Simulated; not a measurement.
# In3Cs, a composed functional: a self-consistent calculation at fixed positions

Program: an electronic-structure code (development build), plane waves with its own PAW datasets. The cell is a known structure type with other elements put in, at an estimated volume. It was generated, and needn't be a real material.

## Input

Lengths are in Å, energies in eV and positions fractional. Keys for the starting density, mixing and convergence are left out.

```yaml
crystal:
  lattice:
    - [4.799771, 0.0, 0.0]
    - [0.0, 4.799771, 0.0]
    - [0.0, 0.0, 4.799771]
  atoms:
    - { symbol: In, position: [0.0, 0.5, 0.5] }
    - { symbol: In, position: [0.5, 0.0, 0.5] }
    - { symbol: In, position: [0.5, 0.5, 0.0] }
    - { symbol: Cs, position: [0.0, 0.0, 0.0] }
kpoints:
  mp_grid: { grid: [2, 2, 2], shift: [0, 0, 0] }
magnetization:
  spin_polarized: false
scf:
  occupations: { method: methfessel_paxton, width: 0.0412 }
hamiltonian:
  pseudopotentials: { kind: paw }
  xc: { exchange: pbe, correlation: pbe, exx: { coeff: 0.347 } }
basis:
  ecutwfc: 420
```

## Result

The hybrid ran on the mesh above. Its free energy and density were then corrected to a 4×4×4 mesh, by adding the change that a PBE run showed between the two meshes.

- Free energy: -22481.3674 eV per cell, -5620.3418 eV per atom (its zero depends on the PAW datasets)
- Valence electrons: 48
- k-points at the start of the run: 4
- Spin: not polarised

Electrons near each atom are the smooth valence density's integral over a sphere (radii in Å: In 1.40, Cs 1.40). The spheres may overlap, only waves up to 11 Å⁻¹ are summed, and the values aren't ionic charges.

| Atom | Electrons |
|---|---|
| In 1 | 11.38 |
| In 2 | 11.38 |
| In 3 | 11.38 |
| Cs 4 | 6.82 |

Long-wave Fourier components of the smooth valence density, as its integral over the cell times exp(-iG·r), in electrons:

| h k l | d, Å | Re | Im |
|---|---|---|---|
| 0 0 1 | 4.800 | -4.57 | 0.00 |
| 0 1 0 | 4.800 | -4.57 | 0.00 |
| 1 0 0 | 4.800 | -4.57 | 0.00 |
| 0 1 1 | 3.394 | -4.61 | 0.00 |
| 0 1 -1 | 3.394 | -4.61 | 0.00 |
| 1 0 1 | 3.394 | -4.61 | 0.00 |
| 1 0 -1 | 3.394 | -4.61 | 0.00 |
| 1 1 0 | 3.394 | -4.61 | 0.00 |
| 1 -1 0 | 3.394 | -4.61 | 0.00 |
| 1 1 1 | 2.771 | 23.4 | 0.00 |
| 1 1 -1 | 2.771 | 23.4 | 0.00 |
| 1 -1 1 | 2.771 | 23.4 | 0.00 |
| 1 -1 -1 | 2.771 | 23.4 | 0.00 |
| 0 0 2 | 2.400 | 19.7 | 0.00 |

This state isn't known to be the ground state.
